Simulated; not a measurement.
# CsAgF3, r2SCANh: a self-consistent calculation at fixed positions

Program: an electronic-structure code (development build), plane waves with its own PAW datasets. The cell is a known structure type with other elements put in, at an estimated volume. It was generated, and needn't be a real material.

## Input

Lengths are in Å, energies in eV and positions fractional. Keys for the starting density, mixing and convergence are left out.

```yaml
crystal:
  lattice:
    - [4.454473, 0.0, 0.0]
    - [0.0, 4.454473, 0.0]
    - [0.0, 0.0, 4.454473]
  atoms:
    - { symbol: Cs, position: [0.0, 0.0, 0.0] }
    - { symbol: Ag, position: [0.5, 0.5, 0.5] }
    - { symbol: F, position: [0.0, 0.5, 0.5] }
    - { symbol: F, position: [0.5, 0.0, 0.5] }
    - { symbol: F, position: [0.5, 0.5, 0.0] }
kpoints:
  mp_grid: { grid: [3, 3, 3], shift: [0, 0, 0] }
magnetization:
  spin_polarized: false
scf:
  occupations: { method: fermi_dirac, width: 0.0338 }
hamiltonian:
  pseudopotentials: { kind: paw }
  xc: r2scanh
basis:
  ecutwfc: 500
```

## Result

The hybrid ran on the mesh above. Its free energy and density were then corrected to a 4×4×4 mesh, by adding the change that an r2SCAN run showed between the two meshes.

- Free energy: -15719.7164 eV per cell, -3143.9433 eV per atom (its zero depends on the PAW datasets)
- Valence electrons: 49
- k-points at the start of the run: 4
- Spin: not polarised

Electrons near each atom are the smooth valence density's integral over a sphere (radii in Å: Cs 1.40, Ag 1.40, F 0.96). The spheres may overlap, only waves up to 11 Å⁻¹ are summed, and the values aren't ionic charges.

| Atom | Electrons |
|---|---|
| Cs 1 | 6.70 |
| Ag 2 | 17.83 |
| F 3 | 6.69 |
| F 4 | 6.69 |
| F 5 | 6.69 |

Long-wave Fourier components of the smooth valence density, as the integral over the cell of the density times exp(-iG·r), in electrons:

| h k l | d, Å | Re | Im |
|---|---|---|---|
| 0 0 1 | 4.455 | -16.5 | 0.00 |
| 0 1 0 | 4.455 | -16.5 | 0.00 |
| 1 0 0 | 4.455 | -16.5 | 0.00 |
| 0 1 1 | 3.150 | 10.6 | 0.00 |
| 0 1 -1 | 3.150 | 10.6 | 0.00 |
| 1 0 1 | 3.150 | 10.6 | 0.00 |
| 1 0 -1 | 3.150 | 10.6 | 0.00 |
| 1 1 0 | 3.150 | 10.6 | 0.00 |
| 1 -1 0 | 3.150 | 10.6 | 0.00 |
| 1 1 1 | 2.572 | 5.92 | 0.00 |
| 1 1 -1 | 2.572 | 5.92 | 0.00 |
| 1 -1 1 | 2.572 | 5.92 | 0.00 |
| 1 -1 -1 | 2.572 | 5.92 | 0.00 |
| 0 0 2 | 2.227 | 24.2 | 0.00 |

This state isn't known to be the ground state.
